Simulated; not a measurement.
# C4OH8, LDA: a self-consistent calculation at fixed positions

Program: an electronic-structure code (development build), plane waves with its own PAW datasets. The system is an isolated atom, molecule or cluster in a periodic box.

## Input

Lengths are in Å, energies in eV and positions fractional. Keys for the starting density, mixing and convergence are left out.

```yaml
crystal:
  lattice:
    - [12.014474, 0.0, 0.0]
    - [0.0, 12.194588, 0.0]
    - [0.0, 0.0, 13.448399]
  atoms:
    - { symbol: C, position: [0.506752299, 0.456121951, 0.615021575] }
    - { symbol: C, position: [0.444831412, 0.485000629, 0.519983933] }
    - { symbol: C, position: [0.521456024, 0.451108732, 0.42645708] }
    - { symbol: C, position: [0.583636269, 0.519312072, 0.393897653] }
    - { symbol: O, position: [0.589764025, 0.635298639, 0.429160919] }
    - { symbol: H, position: [0.595190858, 0.490275456, 0.611745934] }
    - { symbol: H, position: [0.51567598, 0.364701361, 0.628220459] }
    - { symbol: H, position: [0.479259159, 0.492139508, 0.669300211] }
    - { symbol: H, position: [0.370168759, 0.434629262, 0.519589508] }
    - { symbol: H, position: [0.429902532, 0.557116843, 0.516535444] }
    - { symbol: H, position: [0.519877452, 0.37212343, 0.397890787] }
    - { symbol: H, position: [0.629831241, 0.504627171, 0.330699789] }
    - { symbol: H, position: [0.620906136, 0.620239737, 0.500129765] }
kpoints:
  mp_grid: { grid: [1, 1, 1], shift: [0.0, 0.0, 0.0] }
magnetization:
  spin_polarized: false
scf:
  occupations: { method: cold, width: 0.0332 }
  lower_state_search: "off"
hamiltonian:
  pseudopotentials: { kind: paw }
  xc: lda
basis:
  ecutwfc: 420
```

## Result

- Free energy: -1648.1342 eV per cell, -126.7796 eV per atom (its zero depends on the PAW datasets)
- Energy extrapolated to zero smearing: -1648.1342 eV per cell
- Valence electrons: 30
- k-points at the start of the run: 1
- Spin: not polarised

Electrons near each atom are the smooth valence density's integral over a sphere (radii in Å: C 1.06, O 0.95, H 0.66). The spheres may overlap, only waves up to 11 Å⁻¹ are summed, and the values aren't ionic charges.

| Atom | Electrons |
|---|---|
| C 1 | 4.73 |
| C 2 | 4.77 |
| C 3 | 4.88 |
| C 4 | 4.96 |
| O 5 | 5.79 |
| H 6 | 0.81 |
| H 7 | 0.81 |
| H 8 | 1.13 |
| H 9 | 0.87 |
| H 10 | 1.16 |
| H 11 | 0.92 |
| H 12 | 0.94 |
| H 13 | 0.87 |

Long-wave Fourier components of the smooth valence density, as its integral over the cell times exp(-iG·r), in electrons:

| h k l | d, Å | Re | Im |
|---|---|---|---|
| 0 0 1 | 13.448 | -24.7 | -2.76 |
| 0 1 0 | 12.195 | -25.7 | 1.52 |
| 1 0 0 | 12.014 | -26.3 | 5.33 |
| 0 1 1 | 9.034 | 23.8 | 0.13 |
| 0 1 -1 | 9.034 | 18.3 | -3.57 |
| 1 0 1 | 8.960 | 24.9 | -2.11 |
| 1 0 -1 | 8.960 | 18.3 | -5.85 |
| 1 1 0 | 8.559 | 19.7 | -4.64 |
| 1 -1 0 | 8.559 | 25.5 | -3.18 |
| 1 1 1 | 7.220 | -20.9 | 3.76 |
| 1 1 -1 | 7.220 | -10.9 | 3.78 |
| 1 -1 1 | 7.220 | -21.5 | -0.56 |
| 1 -1 -1 | 7.220 | -20.7 | 4.03 |
| 0 0 2 | 6.724 | 12.6 | 5.10 |

This state isn't known to be the ground state.
